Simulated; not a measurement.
# O2Cu2Cs2, HSE06: a self-consistent calculation at fixed positions

Program: an electronic-structure code (development build), plane waves with its own PAW datasets. The cell is strained, with displaced atoms. It was generated, and needn't be a real material.

## Input

Lengths are in Å, energies in eV and positions fractional. Keys for the starting density, mixing and convergence are left out.

```yaml
crystal:
  lattice:
    - [5.970231, -0.055596, -0.019257]
    - [3.03336, -5.162848, -0.032805]
    - [0.016603, -0.023027, -5.000267]
  atoms:
    - { symbol: O, position: [0.839505, 0.273637, 0.74627] }
    - { symbol: O, position: [0.186884, 0.717427, 0.240758] }
    - { symbol: Cu, position: [0.96041, 0.016172, 0.020429], spin: 1.0 }
    - { symbol: Cu, position: [0.023071, 0.983821, 0.519922], spin: 1.0 }
    - { symbol: Cs, position: [0.33134, 0.364805, 0.729607] }
    - { symbol: Cs, position: [0.675506, 0.640792, 0.235475] }
kpoints:
  mp_grid: { grid: [2, 2, 2], shift: [0, 0, 0] }
magnetization:
  spin_polarized: true
scf:
  occupations: { method: fermi_dirac }
hamiltonian:
  pseudopotentials: { kind: paw }
  xc: hse06
basis:
  ecutwfc: 420
```

## Result

The hybrid ran on the mesh above. Its free energy and density were then corrected to a 4×4×4 mesh, by adding the change that a PBE run showed between the two meshes.

- Free energy: -25734.4435 eV per cell, -4289.0739 eV per atom (its zero depends on the PAW datasets)
- Valence electrons: 68
- k-points at the start of the run: 8
- Spin: collinear, with every site's spin moment under 0.01 μB

Electrons near each atom are the smooth valence density's integral over a sphere (radii in Å: O 0.95, Cu 1.40, Cs 1.40). The spheres may overlap, only waves up to 11 Å⁻¹ are summed, and the values aren't ionic charges.

| Atom | Electrons |
|---|---|
| O 1 | 5.63 |
| O 2 | 5.61 |
| Cu 3 | 18.90 |
| Cu 4 | 18.86 |
| Cs 5 | 6.72 |
| Cs 6 | 6.72 |

Long-wave Fourier components of the smooth valence density, as the integral over the cell of the density times exp(-iG·r), in electrons:

| h k l | d, Å | Re | Im |
|---|---|---|---|
| 1 1 0 | 5.203 | 38.8 | 1.48 |
| 0 1 0 | 5.134 | 24.3 | 0.08 |
| 1 0 0 | 5.119 | 33.3 | 1.43 |
| 0 0 1 | 5.000 | -0.02 | -0.08 |
| 1 1 1 | 3.624 | -1.07 | 2.30 |
| 0 1 1 | 3.598 | 15.9 | -1.92 |
| 1 1 -1 | 3.587 | 1.02 | 2.43 |
| 1 0 1 | 3.579 | -1.15 | 7.06 |
| 1 0 -1 | 3.575 | 0.78 | 5.88 |
| 0 1 -1 | 3.566 | -15.7 | -2.17 |
| 1 2 0 | 2.994 | 28.0 | 1.38 |
| 2 1 0 | 2.985 | 41.6 | 1.41 |
| 1 -1 0 | 2.946 | 24.7 | 2.37 |
| 2 2 0 | 2.602 | 25.5 | 2.78 |

This state isn't known to be the ground state.
